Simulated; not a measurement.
# Eu6P3, a composed functional: a self-consistent calculation at fixed positions

Program: an electronic-structure code (development build), plane waves with its own PAW datasets. The cell is a known structure type with other elements put in, at an estimated volume. It was generated, and needn't be a real material.

## Input

Lengths are in Å, energies in eV and positions fractional. Keys for the starting density, mixing and convergence are left out.

```yaml
crystal:
  lattice:
    - [7.53159578, 0.0, 0.0]
    - [-3.76579739, 6.5225563, 0.0]
    - [0.0, 0.0, 4.43835283]
  atoms:
    - { symbol: Eu, position: [0.255, 0.0, 0.0] }
    - { symbol: Eu, position: [0.745, 0.745, 0.0] }
    - { symbol: Eu, position: [0.0, 0.255, 0.0] }
    - { symbol: Eu, position: [0.596, 0.0, 0.5] }
    - { symbol: Eu, position: [0.404, 0.404, 0.5] }
    - { symbol: Eu, position: [0.0, 0.596, 0.5] }
    - { symbol: P, position: [0.33333, 0.66667, 0.0] }
    - { symbol: P, position: [0.66667, 0.33333, 0.0] }
    - { symbol: P, position: [0.0, 0.0, 0.5] }
kpoints:
  mp_grid: { grid: [3, 3, 4], shift: [0.0, 0.0, 0.0] }
magnetization:
  spin_polarized: false
scf:
  occupations: { method: fermi_dirac }
  lower_state_search: "off"
hamiltonian:
  pseudopotentials: { kind: paw }
  xc: { exchange: { rpw86: 0.62, slater: 0.38 }, correlation: lyp }
basis:
  ecutwfc: 420
```

## Result

- Free energy: -54375.6034 eV per cell, -6041.7337 eV per atom (its zero depends on the PAW datasets)
- Energy extrapolated to zero smearing: -54373.5006 eV per cell
- Valence electrons: 117
- k-points at the start of the run: 9
- Spin: not polarised

Electrons near each atom are the smooth valence density's integral over a sphere (radii in Å: Eu 1.40, P 1.39). The spheres may overlap, only waves up to 11 Å⁻¹ are summed, and the values aren't ionic charges.

| Atom | Electrons |
|---|---|
| Eu 1 | 14.96 |
| Eu 2 | 14.96 |
| Eu 3 | 14.96 |
| Eu 4 | 14.82 |
| Eu 5 | 14.82 |
| Eu 6 | 14.82 |
| P 7 | 4.55 |
| P 8 | 4.55 |
| P 9 | 4.63 |

Long-wave Fourier components of the smooth valence density, as its integral over the cell times exp(-iG·r), in electrons:

| h k l | d, Å | Re | Im |
|---|---|---|---|
| 0 1 0 | 6.523 | 4.30 | 0.00 |
| 1 0 0 | 6.523 | 4.30 | 0.00 |
| 1 -1 0 | 6.523 | 4.30 | 0.00 |
| 0 0 1 | 4.438 | 3.37 | 0.00 |
| 1 1 0 | 3.766 | -18.8 | 0.04 |
| 1 -2 0 | 3.766 | -18.8 | 0.04 |
| 2 -1 0 | 3.766 | -18.8 | -0.04 |
| 0 1 1 | 3.669 | 12.6 | 0.00 |
| 0 1 -1 | 3.669 | 12.6 | 0.00 |
| 1 0 1 | 3.669 | 12.6 | 0.00 |
| 1 0 -1 | 3.669 | 12.6 | 0.00 |
| 1 -1 1 | 3.669 | 12.6 | 0.00 |
| 1 -1 -1 | 3.669 | 12.6 | 0.00 |
| 0 2 0 | 3.261 | 7.38 | 0.00 |

This state isn't known to be the ground state.
